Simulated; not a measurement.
# Ba2Hg, PBE: a self-consistent calculation at fixed positions

Program: an electronic-structure code (development build), plane waves with its own PAW datasets. The cell is strained, with displaced atoms. It was generated, and needn't be a real material.

## Input

Lengths are in Å, energies in eV and positions fractional. Keys for the starting density, mixing and convergence are left out.

```yaml
crystal:
  lattice:
    - [0.001519, 4.261368, -0.002926]
    - [4.267436, 0.001519, 0.010679]
    - [2.115167, 2.136734, -7.67729]
  atoms:
    - { symbol: Ba, position: [0.384962, 0.377491, 0.28642] }
    - { symbol: Ba, position: [0.617602, 0.600245, 0.719857] }
    - { symbol: Hg, position: [0.981032, 0.968581, 0.035321] }
kpoints:
  mp_grid: { grid: [5, 5, 3], shift: [0.0, 0.5, 0.0] }
magnetization:
  spin_polarized: false
scf:
  occupations: { method: fermi_dirac }
  lower_state_search: "off"
hamiltonian:
  pseudopotentials: { kind: paw }
  xc: pbe
basis:
  ecutwfc: 420
```

## Result

- Free energy: -25713.5797 eV per cell, -8571.1932 eV per atom (its zero depends on the PAW datasets)
- Energy extrapolated to zero smearing: -25713.5261 eV per cell
- Valence electrons: 40
- k-points at the start of the run: 38
- Spin: not polarised

Electrons near each atom are the smooth valence density's integral over a sphere (radii in Å: Ba 1.40, Hg 1.40). The spheres may overlap, only waves up to 11 Å⁻¹ are summed, and the values aren't ionic charges.

| Atom | Electrons |
|---|---|
| Ba 1 | 7.35 |
| Ba 2 | 7.33 |
| Hg 3 | 18.54 |

Long-wave Fourier components of the smooth valence density, as its integral over the cell times exp(-iG·r), in electrons:

| h k l | d, Å | Re | Im |
|---|---|---|---|
| 0 0 1 | 7.681 | 14.7 | -4.03 |
| 0 1 0 | 4.117 | 7.10 | 2.46 |
| 1 0 1 | 4.108 | 10.1 | -1.41 |
| 0 1 1 | 4.106 | 10.4 | -0.61 |
| 1 0 0 | 4.105 | 7.48 | 1.88 |
| 0 0 2 | 3.841 | 4.47 | -6.02 |
| 0 1 -1 | 3.286 | 18.4 | 6.02 |
| 1 0 2 | 3.278 | 20.1 | -4.62 |
| 1 0 -1 | 3.273 | 18.9 | 4.55 |
| 0 1 2 | 3.270 | 20.5 | -3.03 |
| 1 1 1 | 3.017 | 19.0 | 1.47 |
| 1 -1 0 | 3.014 | 19.4 | -1.52 |
| 1 -1 1 | 2.810 | 10.1 | -3.37 |
| 1 1 0 | 2.810 | 12.0 | 3.72 |

This state isn't known to be the ground state.
